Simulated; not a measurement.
# Ca4Si4Mg4, r2SCAN: a self-consistent calculation at fixed positions

Program: an electronic-structure code (development build), plane waves with its own PAW datasets. The cell is strained, with displaced atoms. It was generated, and needn't be a real material.

## Input

Lengths are in Å, energies in eV and positions fractional. Keys for the starting density, mixing and convergence are left out.

```yaml
crystal:
  lattice:
    - [7.548419, 0.129993, -0.001228]
    - [0.076989, 4.466287, 0.012777]
    - [-0.001365, 0.023997, 8.361716]
  atoms:
    - { symbol: Ca, position: [0.031997, 0.269604, 0.661961] }
    - { symbol: Ca, position: [0.4626, 0.733335, 0.171019] }
    - { symbol: Ca, position: [0.526942, 0.30915, 0.821321] }
    - { symbol: Ca, position: [0.981281, 0.835766, 0.272737] }
    - { symbol: Si, position: [0.244824, 0.231907, 0.360436] }
    - { symbol: Si, position: [0.246954, 0.749224, 0.875562] }
    - { symbol: Si, position: [0.827518, 0.287094, 0.146801] }
    - { symbol: Si, position: [0.741577, 0.753324, 0.636814] }
    - { symbol: Mg, position: [0.177539, 0.261417, 0.063882] }
    - { symbol: Mg, position: [0.350176, 0.673906, 0.586381] }
    - { symbol: Mg, position: [0.618059, 0.316128, 0.456173] }
    - { symbol: Mg, position: [0.854243, 0.797861, 0.952503] }
kpoints:
  mp_grid: { grid: [3, 4, 2], shift: [0.5, 0.5, 0.5] }
magnetization:
  spin_polarized: false
scf:
  occupations: { method: fermi_dirac, width: 0.0152 }
  lower_state_search: "off"
hamiltonian:
  pseudopotentials: { kind: paw }
  xc: r2scan
basis:
  ecutwfc: 500
```

## Result

- Free energy: -17551.5695 eV per cell, -1462.6308 eV per atom (its zero depends on the PAW datasets)
- Energy extrapolated to zero smearing: -17551.5695 eV per cell
- Valence electrons: 96
- k-points at the start of the run: 12
- Spin: not polarised

Electrons near each atom are the smooth valence density's integral over a sphere (radii in Å: Ca 1.40, Si 1.40, Mg 1.40). The spheres may overlap, only waves up to 11 Å⁻¹ are summed, and the values aren't ionic charges.

| Atom | Electrons |
|---|---|
| Ca 1 | 8.40 |
| Ca 2 | 8.42 |
| Ca 3 | 8.47 |
| Ca 4 | 8.62 |
| Si 5 | 3.25 |
| Si 6 | 3.30 |
| Si 7 | 3.31 |
| Si 8 | 3.18 |
| Mg 9 | 9.08 |
| Mg 10 | 8.98 |
| Mg 11 | 8.91 |
| Mg 12 | 8.94 |

Long-wave Fourier components of the smooth valence density, as the integral over the cell of the density times exp(-iG·r), in electrons:

| h k l | d, Å | Re | Im |
|---|---|---|---|
| 0 0 1 | 8.362 | 2.78 | -0.06 |
| 1 0 0 | 7.545 | -0.81 | -3.83 |
| 1 0 -1 | 5.603 | 8.50 | 3.31 |
| 1 0 1 | 5.600 | 6.90 | -4.07 |
| 0 1 0 | 4.464 | -6.12 | -0.99 |
| 0 0 2 | 4.181 | 3.43 | -8.83 |
| 0 1 1 | 3.947 | 12.0 | -1.41 |
| 0 1 -1 | 3.929 | -0.05 | 10.0 |
| 1 1 0 | 3.901 | 9.07 | 3.05 |
| 1 -1 0 | 3.785 | 13.1 | 2.67 |
| 2 0 0 | 3.772 | 9.32 | 2.05 |
| 1 0 -2 | 3.658 | 10.4 | 4.40 |
| 1 0 2 | 3.656 | -15.5 | -1.61 |
| 1 1 1 | 3.542 | -18.3 | 3.19 |

This state isn't known to be the ground state.
